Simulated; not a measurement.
# Hg2In4S8, r2SCAN: a self-consistent calculation at fixed positions

Program: an electronic-structure code (development build), plane waves with its own PAW datasets. The cell is strained, with displaced atoms. It was generated, and needn't be a real material.

## Input

Lengths are in Å, energies in eV and positions fractional. Keys for the starting density, mixing and convergence are left out.

```yaml
crystal:
  lattice:
    - [0.037915, 5.449549, 5.399065]
    - [5.363204, 0.027163, 5.409817]
    - [5.097329, 5.194425, 0.293038]
  atoms:
    - { symbol: Hg, position: [0.013628, 0.997037, 0.962269] }
    - { symbol: Hg, position: [0.254674, 0.273967, 0.239952] }
    - { symbol: In, position: [0.627068, 0.650289, 0.601658] }
    - { symbol: In, position: [0.118831, 0.628928, 0.627467] }
    - { symbol: In, position: [0.640637, 0.607312, 0.120748] }
    - { symbol: In, position: [0.618109, 0.153412, 0.603637] }
    - { symbol: S, position: [0.399817, 0.395414, 0.374779] }
    - { symbol: S, position: [0.399597, 0.869511, 0.849483] }
    - { symbol: S, position: [0.389374, 0.377519, 0.85058] }
    - { symbol: S, position: [0.853615, 0.424809, 0.860737] }
    - { symbol: S, position: [0.855733, 0.370445, 0.379742] }
    - { symbol: S, position: [0.855712, 0.850923, 0.868022] }
    - { symbol: S, position: [0.385074, 0.821613, 0.414024] }
    - { symbol: S, position: [0.88967, 0.846839, 0.436766] }
kpoints:
  mp_grid: { grid: [3, 3, 3], shift: [0.0, 0.0, 0.5] }
magnetization:
  spin_polarized: false
scf:
  occupations: { method: gaussian, width: 0.0175 }
  lower_state_search: "off"
hamiltonian:
  pseudopotentials: { kind: paw }
  xc: r2scan
basis:
  ecutwfc: 500
```

## Result

- Free energy: -57354.3746 eV per cell, -4096.7410 eV per atom (its zero depends on the PAW datasets)
- Energy extrapolated to zero smearing: -57354.3746 eV per cell
- Valence electrons: 140
- k-points at the start of the run: 14
- Spin: not polarised

Electrons near each atom are the smooth valence density's integral over a sphere (radii in Å: Hg 1.40, In 1.40, S 1.32). The spheres may overlap, only waves up to 11 Å⁻¹ are summed, and the values aren't ionic charges.

| Atom | Electrons |
|---|---|
| Hg 1 | 18.60 |
| Hg 2 | 18.73 |
| In 3 | 11.63 |
| In 4 | 11.82 |
| In 5 | 11.76 |
| In 6 | 11.65 |
| S 7 | 5.61 |
| S 8 | 5.51 |
| S 9 | 5.61 |
| S 10 | 5.56 |
| S 11 | 5.54 |
| S 12 | 5.55 |
| S 13 | 5.53 |
| S 14 | 5.59 |

Long-wave Fourier components of the smooth valence density, as the integral over the cell of the density times exp(-iG·r), in electrons:

| h k l | d, Å | Re | Im |
|---|---|---|---|
| 1 1 1 | 6.205 | 0.12 | 0.46 |
| 0 1 0 | 6.166 | -5.44 | 1.59 |
| 1 0 0 | 6.142 | -0.35 | -0.04 |
| 0 0 1 | 5.759 | -2.50 | 4.19 |
| 1 0 1 | 5.299 | 2.52 | 2.27 |
| 1 1 0 | 5.245 | 0.58 | 1.82 |
| 0 1 1 | 5.201 | -4.12 | 5.60 |
| 2 1 1 | 3.835 | 29.7 | -3.07 |
| 1 2 1 | 3.809 | 29.8 | 3.66 |
| 1 -1 0 | 3.799 | 29.6 | -4.15 |
| 1 1 2 | 3.630 | 28.4 | 5.81 |
| 0 1 -1 | 3.629 | 29.2 | -9.01 |
| 1 0 -1 | 3.587 | 27.8 | -6.47 |
| 2 0 1 | 3.260 | 17.7 | 25.9 |

This state isn't known to be the ground state.
